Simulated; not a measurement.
# CdN2Pt2, PBE: a self-consistent calculation at fixed positions

Program: an electronic-structure code (development build), plane waves with its own PAW datasets. The cell is a known structure type with other elements put in, then strained and with its atoms displaced. It was generated, and needn't be a real material.

## Input

Lengths are in Å, energies in eV and positions fractional. Keys for the starting density, mixing and convergence are left out.

```yaml
crystal:
  lattice:
    - [-3.635291, -0.018268, 0.064959]
    - [-0.08621, -3.647027, 3.717619]
    - [-0.047966, 3.761428, 3.833569]
  atoms:
    - { symbol: Cd, position: [0.02778, 0.98354, 0.971529] }
    - { symbol: "N", position: [0.060248, 0.758463, 0.217237] }
    - { symbol: "N", position: [0.069074, 0.250257, 0.757587] }
    - { symbol: Pt, position: [0.501354, 0.210415, 0.21142] }
    - { symbol: Pt, position: [0.481595, 0.759223, 0.781104] }
kpoints:
  mp_grid: { grid: [5, 4, 4], shift: [0.5, 0.0, 0.5] }
magnetization:
  spin_polarized: false
scf:
  occupations: { method: fermi_dirac }
  lower_state_search: "off"
hamiltonian:
  pseudopotentials: { kind: paw }
  xc: pbe
basis:
  ecutwfc: 420
```

## Result

- Free energy: -34051.7393 eV per cell, -6810.3479 eV per atom (its zero depends on the PAW datasets)
- Energy extrapolated to zero smearing: -34051.6316 eV per cell
- Valence electrons: 66
- k-points at the start of the run: 40
- Spin: not polarised

Electrons near each atom are the smooth valence density's integral over a sphere (radii in Å: Cd 1.40, N 1.02, Pt 1.40). The spheres may overlap, only waves up to 11 Å⁻¹ are summed, and the values aren't ionic charges.

| Atom | Electrons |
|---|---|
| Cd 1 | 20.50 |
| N 2 | 4.58 |
| N 3 | 4.52 |
| Pt 4 | 16.62 |
| Pt 5 | 16.85 |

Long-wave Fourier components of the smooth valence density, as its integral over the cell times exp(-iG·r), in electrons:

| h k l | d, Å | Re | Im |
|---|---|---|---|
| 0 0 1 | 5.369 | 24.7 | 3.33 |
| 0 1 0 | 5.205 | 21.8 | 2.22 |
| 0 1 1 | 3.772 | -1.50 | 1.81 |
| 0 1 -1 | 3.703 | 32.8 | 1.48 |
| 1 0 0 | 3.633 | -3.45 | -6.95 |
| 1 0 1 | 3.034 | 10.9 | -0.51 |
| 1 1 0 | 3.026 | 11.3 | -1.23 |
| 1 0 -1 | 2.985 | 6.86 | -5.00 |
| 1 -1 0 | 2.935 | 8.23 | -3.49 |
| 0 0 2 | 2.685 | -11.6 | 2.63 |
| 1 1 1 | 2.665 | 35.6 | 2.45 |
| 1 1 -1 | 2.608 | -11.8 | -2.57 |
| 0 2 0 | 2.602 | -11.4 | -0.57 |
| 1 -1 1 | 2.579 | -12.0 | 0.77 |

This state isn't known to be the ground state.
